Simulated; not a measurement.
# La3IBr2, r2SCAN: a self-consistent calculation at fixed positions

Program: an electronic-structure code (development build), plane waves with its own PAW datasets. The cell is a crystal's, with a point defect. It was generated, and needn't be a real material.

## Input

Lengths are in Å, energies in eV and positions fractional. Keys for the starting density, mixing and convergence are left out.

```yaml
crystal:
  lattice:
    - [6.131135, 0.041846, -0.168777]
    - [0.041846, 6.364919, -0.005545]
    - [-0.168777, -0.005545, 6.471921]
  atoms:
    - { symbol: La, position: [0.495973, 0.534803, 0.017242] }
    - { symbol: La, position: [0.993969, 0.449591, 0.465658] }
    - { symbol: La, position: [0.494651, 0.060339, 0.474416] }
    - { symbol: I, position: [0.547581, 0.52005, 0.485194] }
    - { symbol: Br, position: [0.456062, 0.019207, 0.004168] }
    - { symbol: Br, position: [0.003189, 0.530818, 0.998324] }
kpoints:
  mp_grid: { grid: [3, 3, 3], shift: [0.0, 0.5, 0.5] }
magnetization:
  spin_polarized: false
scf:
  occupations: { method: fermi_dirac }
  lower_state_search: "off"
hamiltonian:
  pseudopotentials: { kind: paw }
  xc: r2scan
basis:
  ecutwfc: 500
```

## Result

- Free energy: -31913.6023 eV per cell, -5318.9337 eV per atom (its zero depends on the PAW datasets)
- Energy extrapolated to zero smearing: -31913.5012 eV per cell
- Valence electrons: 64
- k-points at the start of the run: 14
- Spin: not polarised

Electrons near each atom are the smooth valence density's integral over a sphere (radii in Å: La 1.40, I 1.40, Br 1.40). The spheres may overlap, only waves up to 11 Å⁻¹ are summed, and the values aren't ionic charges.

| Atom | Electrons |
|---|---|
| La 1 | 8.21 |
| La 2 | 8.27 |
| La 3 | 8.21 |
| I 4 | 15.31 |
| Br 5 | 6.12 |
| Br 6 | 6.14 |

Long-wave Fourier components of the smooth valence density, as its integral over the cell times exp(-iG·r), in electrons:

| h k l | d, Å | Re | Im |
|---|---|---|---|
| 0 0 1 | 6.465 | -11.6 | -5.70 |
| 0 1 0 | 6.364 | -23.0 | -1.75 |
| 1 0 0 | 6.124 | -21.9 | 2.53 |
| 1 0 -1 | 4.570 | 5.84 | -7.30 |
| 0 1 -1 | 4.538 | 7.38 | 2.53 |
| 0 1 1 | 4.533 | 6.18 | 6.90 |
| 1 1 0 | 4.443 | -2.92 | -6.38 |
| 1 -1 0 | 4.384 | -1.70 | -4.16 |
| 1 0 1 | 4.332 | 6.59 | -3.65 |
| 1 1 -1 | 3.731 | -2.63 | 3.69 |
| 1 -1 -1 | 3.693 | -3.89 | 1.54 |
| 1 1 1 | 3.595 | -4.09 | 4.33 |
| 1 -1 1 | 3.567 | -4.24 | 2.15 |
| 0 0 2 | 3.232 | 29.9 | 4.31 |

This state isn't known to be the ground state.
